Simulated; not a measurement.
# La4, a composed functional: a self-consistent calculation at fixed positions

Program: an electronic-structure code (development build), plane waves with its own PAW datasets. The cell is strained, with displaced atoms. It was generated, and needn't be a real material.

## Input

Lengths are in Å, energies in eV and positions fractional. Keys for the starting density, mixing and convergence are left out.

```yaml
crystal:
  lattice:
    - [-2.669059, 0.000868, 2.667469]
    - [2.668703, -5.329583, 2.665378]
    - [2.616132, 5.278748, 2.616278]
  atoms:
    - { symbol: La, position: [0.944511, 0.984832, 0.00109] }
    - { symbol: La, position: [0.092396, 0.522918, 0.511918] }
    - { symbol: La, position: [0.521101, 0.07536, 0.502155] }
    - { symbol: La, position: [0.3858, 0.547996, 0.99341] }
kpoints:
  mp_grid: { grid: [3, 2, 2], shift: [0, 0, 0] }
magnetization:
  spin_polarized: false
scf:
  occupations: { method: fermi_dirac }
hamiltonian:
  pseudopotentials: { kind: paw }
  xc: { exchange: pbe, correlation: pbe, exx: { coeff: 0.189 } }
basis:
  ecutwfc: 420
```

## Result

The hybrid ran on the mesh above. Its free energy and density were then corrected to a 5×3×3 mesh, by adding the change that a PBE run showed between the two meshes.

- Free energy: -25009.6962 eV per cell, -6252.4241 eV per atom (its zero depends on the PAW datasets)
- Valence electrons: 44
- k-points at the start of the run: 8
- Spin: not polarised

Electrons near each atom are the smooth valence density's integral over a sphere (radii in Å: La 1.40). The spheres may overlap, only waves up to 11 Å⁻¹ are summed, and the values aren't ionic charges.

| Atom | Electrons |
|---|---|
| La 1 | 8.25 |
| La 2 | 8.27 |
| La 3 | 8.24 |
| La 4 | 8.28 |

Long-wave Fourier components of the smooth valence density, as its integral over the cell times exp(-iG·r), in electrons:

| h k l | d, Å | Re | Im |
|---|---|---|---|
| 0 1 0 | 6.148 | -0.51 | 0.68 |
| 0 0 1 | 6.069 | 0.02 | 1.05 |
| 0 1 -1 | 5.304 | 1.21 | 6.33 |
| 1 0 0 | 3.773 | 0.17 | -3.97 |
| 0 1 1 | 3.736 | 0.65 | 3.21 |
| 1 -1 0 | 3.217 | -1.56 | 5.22 |
| 1 1 0 | 3.215 | 1.07 | 8.94 |
| 0 2 -1 | 3.213 | 0.90 | 2.66 |
| 1 0 -1 | 3.205 | 1.13 | 0.37 |
| 1 0 1 | 3.204 | 1.80 | 0.48 |
| 0 1 -2 | 3.179 | -0.07 | 0.19 |
| 1 -1 1 | 3.075 | 13.3 | 3.85 |
| 1 1 -1 | 3.074 | 14.0 | -1.47 |
| 0 2 0 | 3.074 | 13.6 | -5.98 |

This state isn't known to be the ground state.
